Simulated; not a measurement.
# Ni4Al2Gd4, PBE +U: a self-consistent calculation at fixed positions

Program: an electronic-structure code (development build), plane waves with its own PAW datasets. The cell is a known structure type with other elements put in, at an estimated volume. It was generated, and needn't be a real material.

## Input

Lengths are in Å, energies in eV and positions fractional. Keys for the starting density, mixing and convergence are left out.

```yaml
crystal:
  lattice:
    - [0.0, 5.47569796, 0.0]
    - [4.08050949, 0.0, 0.0]
    - [-4.08050949, 0.0, 8.49210787]
  atoms:
    - { symbol: Ni, position: [0.2242, 0.5, 0.5] }
    - { symbol: Ni, position: [0.7242, 0.5, 0.0] }
    - { symbol: Ni, position: [0.2758, 0.5, 0.0] }
    - { symbol: Ni, position: [0.7758, 0.5, 0.5] }
    - { symbol: Al, position: [0.0, 0.0, 0.0] }
    - { symbol: Al, position: [0.5, 0.0, 0.5] }
    - { symbol: Gd, position: [0.0, 0.79613, 0.29613] }
    - { symbol: Gd, position: [0.5, 0.79613, 0.79613] }
    - { symbol: Gd, position: [0.0, 0.20387, 0.70387] }
    - { symbol: Gd, position: [0.5, 0.20387, 0.20387] }
kpoints:
  mp_grid: { grid: [4, 5, 2], shift: [0.5, 0.0, 0.0] }
magnetization:
  spin_polarized: true
scf:
  occupations: { method: fermi_dirac, width: 0.0762 }
hamiltonian:
  pseudopotentials: { kind: paw }
  xc: pbe
  hubbard:
    projectors: all-electron-ortho-atomic
    sites:
      - { species: Gd, l: f, u_eff: 6.47 }
      - { species: Ni, l: d, u_eff: 6.4 }
basis:
  ecutwfc: 420
```

## Result

- Free energy: -61755.6221 eV per cell, -6175.5622 eV per atom (its zero depends on the PAW datasets)
- Energy extrapolated to zero smearing: -61755.5546 eV per cell
- Valence electrons: 150
- k-points at the start of the run: 20 (the crystal's symmetry wasn't imposed)
- Spin: collinear
- Total spin moment of the cell: about 29.2 μB

Electrons near each atom are the smooth valence density's integral over a sphere (radii in Å: Ni 1.38, Al 1.40, Gd 1.40). The spheres may overlap, only waves up to 11 Å⁻¹ are summed, and the values aren't ionic charges. The spin moments are the program's own, from other spheres that don't overlap.

| Atom | Electrons | Spin moment, μB |
|---|---|---|
| Ni 1 | 17.82 | -0.09 |
| Ni 2 | 17.82 | -0.09 |
| Ni 3 | 17.82 | -0.09 |
| Ni 4 | 17.82 | -0.09 |
| Al 5 | 2.25 | -0.01 |
| Al 6 | 2.25 | -0.01 |
| Gd 7 | 15.71 | 7.13 |
| Gd 8 | 15.71 | 7.13 |
| Gd 9 | 15.71 | 7.13 |
| Gd 10 | 15.71 | 7.13 |

Long-wave Fourier components of the smooth valence density, as its integral over the cell times exp(-iG·r), in electrons:

| h k l | d, Å | Re | Im |
|---|---|---|---|
| 1 0 1 | 4.602 | -22.9 | 0.00 |
| 1 0 -1 | 4.602 | -22.9 | 0.00 |
| 0 0 2 | 4.246 | 21.2 | 0.00 |
| 0 1 0 | 3.678 | -43.9 | 0.00 |
| 0 1 -2 | 3.678 | -43.9 | 0.00 |
| 1 1 -1 | 3.272 | -33.8 | 0.00 |
| 1 -1 1 | 3.272 | -33.8 | 0.00 |
| 2 0 0 | 2.738 | -10.9 | 0.00 |
| 1 1 1 | 2.592 | 38.7 | 0.00 |
| 1 1 -3 | 2.592 | 38.7 | 0.00 |
| 1 -1 3 | 2.592 | 38.7 | 0.00 |
| 1 -1 -1 | 2.592 | 38.7 | 0.00 |
| 1 0 3 | 2.515 | 18.9 | 0.00 |
| 1 0 -3 | 2.515 | 18.9 | 0.00 |

This state isn't known to be the ground state.
